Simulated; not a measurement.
# In3Ce3S3, PBE: a self-consistent calculation at fixed positions

Program: an electronic-structure code (development build), plane waves with its own PAW datasets. The cell is a known structure type with other elements put in, then strained and with its atoms displaced. It was generated, and needn't be a real material.

## Input

Lengths are in Å, energies in eV and positions fractional. Keys for the starting density, mixing and convergence are left out.

```yaml
crystal:
  lattice:
    - [3.901467, 6.541844, 0.098264]
    - [-4.011789, 6.605539, -0.089789]
    - [0.098108, 0.002553, 4.242451]
  atoms:
    - { symbol: In, position: [0.262575, 0.732084, 0.464975] }
    - { symbol: In, position: [0.712823, 0.018176, 0.490868] }
    - { symbol: In, position: [0.99288, 0.254471, 0.51837] }
    - { symbol: Ce, position: [0.569234, 0.4106, 0.020141] }
    - { symbol: Ce, position: [0.424323, 0.99102, 0.000321] }
    - { symbol: Ce, position: [0.001934, 0.586089, 0.983843] }
    - { symbol: S, position: [0.328384, 0.334789, 0.475629] }
    - { symbol: S, position: [0.686694, 0.675635, 0.5132] }
    - { symbol: S, position: [0.972477, 0.008362, 0.98887] }
kpoints:
  mp_grid: { grid: [3, 3, 4], shift: [0.5, 0.5, 0.0] }
magnetization:
  spin_polarized: false
scf:
  occupations: { method: fermi_dirac }
  lower_state_search: "off"
hamiltonian:
  pseudopotentials: { kind: paw }
  xc: pbe
basis:
  ecutwfc: 420
```

## Result

- Free energy: -39232.4434 eV per cell, -4359.1604 eV per atom (its zero depends on the PAW datasets)
- Energy extrapolated to zero smearing: -39232.0198 eV per cell
- Valence electrons: 93
- k-points at the start of the run: 19
- Spin: not polarised

Electrons near each atom are the smooth valence density's integral over a sphere (radii in Å: In 1.40, Ce 1.40, S 1.32). The spheres may overlap, only waves up to 11 Å⁻¹ are summed, and the values aren't ionic charges.

| Atom | Electrons |
|---|---|
| In 1 | 11.48 |
| In 2 | 11.53 |
| In 3 | 11.45 |
| Ce 4 | 9.33 |
| Ce 5 | 9.32 |
| Ce 6 | 9.31 |
| S 7 | 5.33 |
| S 8 | 5.29 |
| S 9 | 5.21 |

Long-wave Fourier components of the smooth valence density, as its integral over the cell times exp(-iG·r), in electrons:

| h k l | d, Å | Re | Im |
|---|---|---|---|
| 0 1 0 | 6.825 | 3.18 | -1.10 |
| 1 0 0 | 6.726 | 0.84 | 0.83 |
| 1 1 0 | 6.573 | 2.49 | 2.78 |
| 0 0 1 | 4.239 | -11.2 | -1.75 |
| 1 -1 0 | 3.953 | -10.1 | 8.82 |
| 1 2 0 | 3.860 | -7.08 | 4.25 |
| 2 1 0 | 3.806 | -5.92 | -10.5 |
| 0 1 -1 | 3.667 | -6.38 | 0.96 |
| 1 0 1 | 3.654 | -6.39 | 2.75 |
| 1 1 1 | 3.565 | -2.49 | -2.03 |
| 1 1 -1 | 3.559 | -6.44 | 3.48 |
| 0 1 1 | 3.539 | -3.39 | 1.29 |
| 1 0 -1 | 3.522 | -2.39 | -3.18 |
| 0 2 0 | 3.413 | 1.85 | -2.71 |

This state isn't known to be the ground state.
